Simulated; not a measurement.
# B2Mo3Sm, r2SCAN: a self-consistent calculation at fixed positions

Program: an electronic-structure code (development build), plane waves with its own PAW datasets. The cell is a known structure type with other elements put in, then strained and with its atoms displaced. It was generated, and needn't be a real material.

## Input

Lengths are in Å, energies in eV and positions fractional. Keys for the starting density, mixing and convergence are left out.

```yaml
crystal:
  lattice:
    - [5.721267, 0.081934, 0.082803]
    - [-2.789677, 4.986209, -0.1491]
    - [0.044827, -0.067324, 3.163053]
  atoms:
    - { symbol: B, position: [0.332917, 0.663267, 0.019311] }
    - { symbol: B, position: [0.683716, 0.336196, 0.985904] }
    - { symbol: Mo, position: [0.505379, 0.977218, 0.534996] }
    - { symbol: Mo, position: [0.497004, 0.51429, 0.485612] }
    - { symbol: Mo, position: [0.997212, 0.511355, 0.514002] }
    - { symbol: Sm, position: [0.013979, 0.028059, 0.003539] }
kpoints:
  mp_grid: { grid: [4, 4, 6], shift: [0.5, 0.0, 0.0] }
magnetization:
  spin_polarized: false
scf:
  occupations: { method: fermi_dirac }
  lower_state_search: standard
hamiltonian:
  pseudopotentials: { kind: paw }
  xc: r2scan
basis:
  ecutwfc: 500
```

## Result

- Free energy: -23468.8866 eV per cell, -3911.4811 eV per atom (its zero depends on the PAW datasets)
- Energy extrapolated to zero smearing: -23468.7523 eV per cell
- Valence electrons: 64
- k-points at the start of the run: 48
- Spin: not polarised

Electrons near each atom are the smooth valence density's integral over a sphere (radii in Å: B 1.15, Mo 1.40, Sm 1.40). The spheres may overlap, only waves up to 11 Å⁻¹ are summed, and the values aren't ionic charges.

| Atom | Electrons |
|---|---|
| B 1 | 3.18 |
| B 2 | 2.98 |
| Mo 3 | 12.82 |
| Mo 4 | 12.84 |
| Mo 5 | 12.82 |
| Sm 6 | 13.80 |

Long-wave Fourier components of the smooth valence density, as its integral over the cell times exp(-iG·r), in electrons:

| h k l | d, Å | Re | Im |
|---|---|---|---|
| 1 0 0 | 5.033 | -0.81 | -0.63 |
| 0 1 0 | 5.022 | -1.33 | 1.20 |
| 1 -1 0 | 4.907 | -1.06 | 3.42 |
| 0 0 1 | 3.160 | -12.1 | 1.51 |
| 1 1 0 | 2.927 | 3.41 | -3.36 |
| 2 -1 0 | 2.859 | 3.47 | -3.55 |
| 1 -2 0 | 2.853 | 3.67 | 4.01 |
| 0 1 -1 | 2.728 | 13.5 | -4.86 |
| 1 -1 1 | 2.715 | 13.2 | -3.45 |
| 1 0 1 | 2.681 | 12.9 | -1.28 |
| 1 0 -1 | 2.671 | 13.5 | -0.45 |
| 0 1 1 | 2.624 | 12.9 | -2.05 |
| 1 -1 -1 | 2.602 | 12.4 | 2.15 |
| 2 0 0 | 2.517 | 24.3 | -1.00 |

This state isn't known to be the ground state.
